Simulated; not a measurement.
# Cs2HCl6, PBE: a self-consistent calculation at fixed positions

Program: an electronic-structure code (development build), plane waves with its own PAW datasets. The cell is a known structure type with other elements put in, then strained and with its atoms displaced. It was generated, and needn't be a real material.

## Input

Lengths are in Å, energies in eV and positions fractional. Keys for the starting density, mixing and convergence are left out.

```yaml
crystal:
  lattice:
    - [-0.087541, 5.007225, 5.182773]
    - [4.947974, -0.094818, 5.19005]
    - [4.783391, 4.849919, 0.069765]
  atoms:
    - { symbol: Cs, position: [0.241101, 0.264937, 0.249767] }
    - { symbol: Cs, position: [0.742398, 0.75936, 0.734815] }
    - { symbol: H, position: [0.004872, 0.008284, 0.995071] }
    - { symbol: Cl, position: [0.764288, 0.224752, 0.235707] }
    - { symbol: Cl, position: [0.227038, 0.766038, 0.243616] }
    - { symbol: Cl, position: [0.244939, 0.747995, 0.780693] }
    - { symbol: Cl, position: [0.749202, 0.233659, 0.760697] }
    - { symbol: Cl, position: [0.244503, 0.255525, 0.75416] }
    - { symbol: Cl, position: [0.783318, 0.740207, 0.239423] }
kpoints:
  mp_grid: { grid: [3, 3, 3], shift: [0.0, 0.5, 0.0] }
magnetization:
  spin_polarized: false
scf:
  occupations: { method: fermi_dirac }
  lower_state_search: "off"
hamiltonian:
  pseudopotentials: { kind: paw }
  xc: pbe
basis:
  ecutwfc: 420
```

## Result

- Free energy: -17838.5196 eV per cell, -1982.0577 eV per atom (its zero depends on the PAW datasets)
- Energy extrapolated to zero smearing: -17838.2665 eV per cell
- Valence electrons: 61
- k-points at the start of the run: 14
- Spin: not polarised

Electrons near each atom are the smooth valence density's integral over a sphere (radii in Å: Cs 1.40, H 0.66, Cl 1.28). The spheres may overlap, only waves up to 11 Å⁻¹ are summed, and the values aren't ionic charges.

| Atom | Electrons |
|---|---|
| Cs 1 | 6.70 |
| Cs 2 | 6.70 |
| H 3 | 0.32 |
| Cl 4 | 5.99 |
| Cl 5 | 6.00 |
| Cl 6 | 5.99 |
| Cl 7 | 5.99 |
| Cl 8 | 6.02 |
| Cl 9 | 6.02 |

Long-wave Fourier components of the smooth valence density, as its integral over the cell times exp(-iG·r), in electrons:

| h k l | d, Å | Re | Im |
|---|---|---|---|
| 0 1 0 | 5.890 | 2.00 | 0.02 |
| 1 0 0 | 5.878 | 3.76 | -0.10 |
| 1 1 1 | 5.734 | 3.86 | -0.01 |
| 0 0 1 | 5.630 | 2.93 | -0.07 |
| 1 1 0 | 5.151 | -0.12 | 2.51 |
| 1 0 1 | 4.971 | 0.11 | -3.42 |
| 0 1 1 | 4.904 | 0.35 | 0.17 |
| 2 1 1 | 3.600 | 0.25 | 0.40 |
| 1 -1 0 | 3.584 | 0.20 | 0.56 |
| 1 2 1 | 3.580 | 0.24 | -0.36 |
| 0 1 -1 | 3.554 | -0.08 | 0.03 |
| 1 0 -1 | 3.524 | 0.24 | 1.45 |
| 1 1 2 | 3.405 | 0.16 | 0.22 |
| 1 2 0 | 3.099 | 2.03 | 0.10 |

This state isn't known to be the ground state.
